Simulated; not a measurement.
# Br4PdNd2, a composed functional: a self-consistent calculation at fixed positions

Program: an electronic-structure code (development build), plane waves with its own PAW datasets. The cell is a known structure type with other elements put in, at an estimated volume. It was generated, and needn't be a real material.

## Input

Lengths are in Å, energies in eV and positions fractional. Keys for the starting density, mixing and convergence are left out.

```yaml
crystal:
  lattice:
    - [7.278403, 0.0, 0.0]
    - [0.0, 7.278403, 0.0]
    - [0.0, 0.0, 4.233046]
  atoms:
    - { symbol: Br, position: [0.23323, 0.23323, 0.0] }
    - { symbol: Br, position: [0.76677, 0.23323, 0.0] }
    - { symbol: Br, position: [0.76677, 0.76677, 0.0] }
    - { symbol: Br, position: [0.23323, 0.76677, 0.0] }
    - { symbol: Pd, position: [0.0, 0.0, 0.0] }
    - { symbol: Nd, position: [0.5, 0.0, 0.5] }
    - { symbol: Nd, position: [0.0, 0.5, 0.5] }
kpoints:
  mp_grid: { grid: [3, 3, 4], shift: [0.5, 0.5, 0.5] }
magnetization:
  spin_polarized: false
scf:
  occupations: { method: methfessel_paxton, width: 0.0156 }
  lower_state_search: "off"
hamiltonian:
  pseudopotentials: { kind: paw }
  xc: { exchange: { b88: 0.12, rpbe: 0.88 }, correlation: pbesol }
basis:
  ecutwfc: 420
```

## Result

- Free energy: -32888.9145 eV per cell, -4698.4164 eV per atom (its zero depends on the PAW datasets)
- Energy extrapolated to zero smearing: -32888.9132 eV per cell
- Valence electrons: 74
- k-points at the start of the run: 6
- Spin: not polarised

Electrons near each atom are the smooth valence density's integral over a sphere (radii in Å: Br 1.40, Pd 1.40, Nd 1.40). The spheres may overlap, only waves up to 11 Å⁻¹ are summed, and the values aren't ionic charges.

| Atom | Electrons |
|---|---|
| Br 1 | 6.21 |
| Br 2 | 6.21 |
| Br 3 | 6.21 |
| Br 4 | 6.21 |
| Pd 5 | 17.61 |
| Nd 6 | 11.49 |
| Nd 7 | 11.49 |

Long-wave Fourier components of the smooth valence density, as its integral over the cell times exp(-iG·r), in electrons:

| h k l | d, Å | Re | Im |
|---|---|---|---|
| 0 1 0 | 7.278 | 19.1 | 0.00 |
| 1 0 0 | 7.278 | 19.1 | 0.00 |
| 1 1 0 | 5.147 | -4.93 | 0.00 |
| 1 -1 0 | 5.147 | -4.93 | 0.00 |
| 0 0 1 | 4.233 | 14.4 | 0.00 |
| 0 1 1 | 3.659 | 14.8 | 0.00 |
| 0 1 -1 | 3.659 | 14.8 | 0.00 |
| 1 0 1 | 3.659 | 14.8 | 0.00 |
| 1 0 -1 | 3.659 | 14.8 | 0.00 |
| 0 2 0 | 3.639 | 14.7 | 0.00 |
| 2 0 0 | 3.639 | 14.7 | 0.00 |
| 1 1 1 | 3.269 | 27.1 | 0.00 |
| 1 1 -1 | 3.269 | 27.1 | 0.00 |
| 1 -1 1 | 3.269 | 27.1 | 0.00 |

A later search on this cell and these settings reached a state 9.8 meV per atom lower, so the state above isn't the ground state.
